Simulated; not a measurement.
# Cu2FeSnZn4, r2SCAN: a self-consistent calculation at fixed positions

Program: an electronic-structure code (development build), plane waves with its own PAW datasets. The cell is a known structure type with other elements put in, then strained and with its atoms displaced. It was generated, and needn't be a real material.

## Input

Lengths are in Å, energies in eV and positions fractional. Keys for the starting density, mixing and convergence are left out.

```yaml
crystal:
  lattice:
    - [-0.072371, 5.026156, 0.144163]
    - [5.323374, -0.072371, -0.054578]
    - [2.679213, 2.335017, -4.980875]
  atoms:
    - { symbol: Cu, position: [0.733551, 0.235727, 0.51922] }
    - { symbol: Cu, position: [0.306543, 0.803424, 0.447127] }
    - { symbol: Fe, position: [0.001418, 0.953795, 0.034231] }
    - { symbol: Sn, position: [0.495773, 0.473608, 0.991011] }
    - { symbol: Zn, position: [0.653318, 0.621756, 0.289388] }
    - { symbol: Zn, position: [0.420806, 0.883127, 0.734389] }
    - { symbol: Zn, position: [0.095594, 0.111562, 0.269905] }
    - { symbol: Zn, position: [0.932308, 0.409967, 0.714585] }
kpoints:
  mp_grid: { grid: [4, 4, 4], shift: [0.0, 0.5, 0.0] }
magnetization:
  spin_polarized: false
scf:
  occupations: { method: fermi_dirac }
  lower_state_search: "off"
hamiltonian:
  pseudopotentials: { kind: paw }
  xc: r2scan
basis:
  ecutwfc: 500
```

## Result

- Free energy: -37078.1758 eV per cell, -4634.7720 eV per atom (its zero depends on the PAW datasets)
- Energy extrapolated to zero smearing: -37078.0859 eV per cell
- Valence electrons: 116
- k-points at the start of the run: 32
- Spin: not polarised

Electrons near each atom are the smooth valence density's integral over a sphere (radii in Å: Cu 1.40, Fe 1.40, Sn 1.40, Zn 1.40). The spheres may overlap, only waves up to 11 Å⁻¹ are summed, and the values aren't ionic charges.

| Atom | Electrons |
|---|---|
| Cu 1 | 19.23 |
| Cu 2 | 19.01 |
| Fe 3 | 15.94 |
| Sn 4 | 12.63 |
| Zn 5 | 12.15 |
| Zn 6 | 12.16 |
| Zn 7 | 12.10 |
| Zn 8 | 11.54 |

Long-wave Fourier components of the smooth valence density, as its integral over the cell times exp(-iG·r), in electrons:

| h k l | d, Å | Re | Im |
|---|---|---|---|
| 0 0 1 | 5.019 | -15.4 | -5.82 |
| 0 1 1 | 4.740 | 4.49 | -3.23 |
| 0 1 0 | 4.663 | 9.00 | 3.15 |
| 1 0 0 | 4.594 | -1.68 | 2.49 |
| 1 0 1 | 4.391 | 5.10 | -8.15 |
| 1 -1 0 | 3.701 | -9.90 | -2.38 |
| 1 1 1 | 3.603 | -8.67 | 4.37 |
| 1 -1 -1 | 3.061 | 51.5 | 27.2 |
| 1 1 0 | 2.965 | 37.7 | -33.0 |
| 1 -1 1 | 2.903 | 41.3 | -35.5 |
| 1 1 2 | 2.890 | 54.3 | 30.8 |
| 1 0 -1 | 2.859 | 12.2 | 0.35 |
| 0 1 2 | 2.858 | -6.02 | -5.15 |
| 0 1 -1 | 2.808 | -7.16 | 8.13 |

This state isn't known to be the ground state.
